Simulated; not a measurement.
# HfCo2Sn, PBE +U with spin-orbit coupling: a self-consistent calculation at fixed positions

Program: an electronic-structure code (development build), plane waves with its own PAW datasets. The cell is strained, with displaced atoms. It was generated, and needn't be a real material.

## Input

Lengths are in Å, energies in eV and positions fractional. Keys for the starting density, mixing and convergence are left out.

```yaml
crystal:
  lattice:
    - [-0.005848, 3.110909, 3.106213]
    - [3.09396, 0.000193, 3.100172]
    - [3.092949, 3.103856, 0.001204]
  atoms:
    - { symbol: Hf, position: [0.024545, 0.017108, 0.963382] }
    - { symbol: Co, position: [0.26486, 0.249454, 0.245438] }
    - { symbol: Co, position: [0.71639, 0.721676, 0.796847] }
    - { symbol: Sn, position: [0.496886, 0.480047, 0.51676] }
kpoints:
  mp_grid: { grid: [5, 5, 5], shift: [0.5, 0.5, 0.0] }
magnetization:
  noncollinear: true
  spin_orbit: true
scf:
  occupations: { method: gaussian, width: 0.042 }
hamiltonian:
  pseudopotentials: { kind: paw_fr }
  xc: pbe
  hubbard:
    projectors: all-electron-ortho-atomic
    sites: [{ species: Hf, l: d, u: 7.05, j: 0.31 }]
basis:
  ecutwfc: 420
```

## Result

- Free energy: -32012.9612 eV per cell, -8003.2403 eV per atom (its zero depends on the PAW datasets)
- Energy extrapolated to zero smearing: -32012.9590 eV per cell
- Valence electrons: 74
- k-points at the start of the run: 63
- Spin: spinor wavefunctions, with every site's spin moment under 0.01 μB

Electrons near each atom are the smooth valence density's integral over a sphere (radii in Å: Hf 1.40, Co 1.39, Sn 1.40). The spheres may overlap, only waves up to 11 Å⁻¹ are summed, and the values aren't ionic charges.

| Atom | Electrons |
|---|---|
| Hf 1 | 24.09 |
| Co 2 | 16.98 |
| Co 3 | 17.02 |
| Sn 4 | 12.56 |

Eigenvalues of the Hubbard occupation matrices (spin and orbital together):

- Hf 1 5d: 0.21 0.21 0.21 0.21 0.31 0.31 0.37 0.37 0.40 0.40

Long-wave Fourier components of the smooth valence density, as the integral over the cell of the density times exp(-iG·r), in electrons:

| h k l | d, Å | Re | Im |
|---|---|---|---|
| 1 0 0 | 3.589 | 5.43 | -3.40 |
| 1 1 1 | 3.580 | 12.0 | -0.95 |
| 0 1 0 | 3.580 | 7.40 | -3.47 |
| 0 0 1 | 3.578 | 13.8 | 4.81 |
| 1 0 1 | 3.107 | 0.32 | 2.55 |
| 1 1 0 | 3.103 | 0.66 | -7.16 |
| 0 1 1 | 3.096 | 0.27 | 3.44 |
| 2 1 1 | 2.198 | 39.1 | -0.60 |
| 1 -1 0 | 2.196 | 39.8 | -1.90 |
| 1 0 -1 | 2.193 | 37.5 | -0.53 |
| 0 1 -1 | 2.193 | 37.9 | 1.36 |
| 1 1 2 | 2.191 | 39.4 | -0.13 |
| 1 2 1 | 2.190 | 39.3 | 1.30 |
| 2 0 1 | 1.875 | 8.94 | -0.57 |

A later search on this cell and these settings reached a lower state, so the state above isn't the ground state.
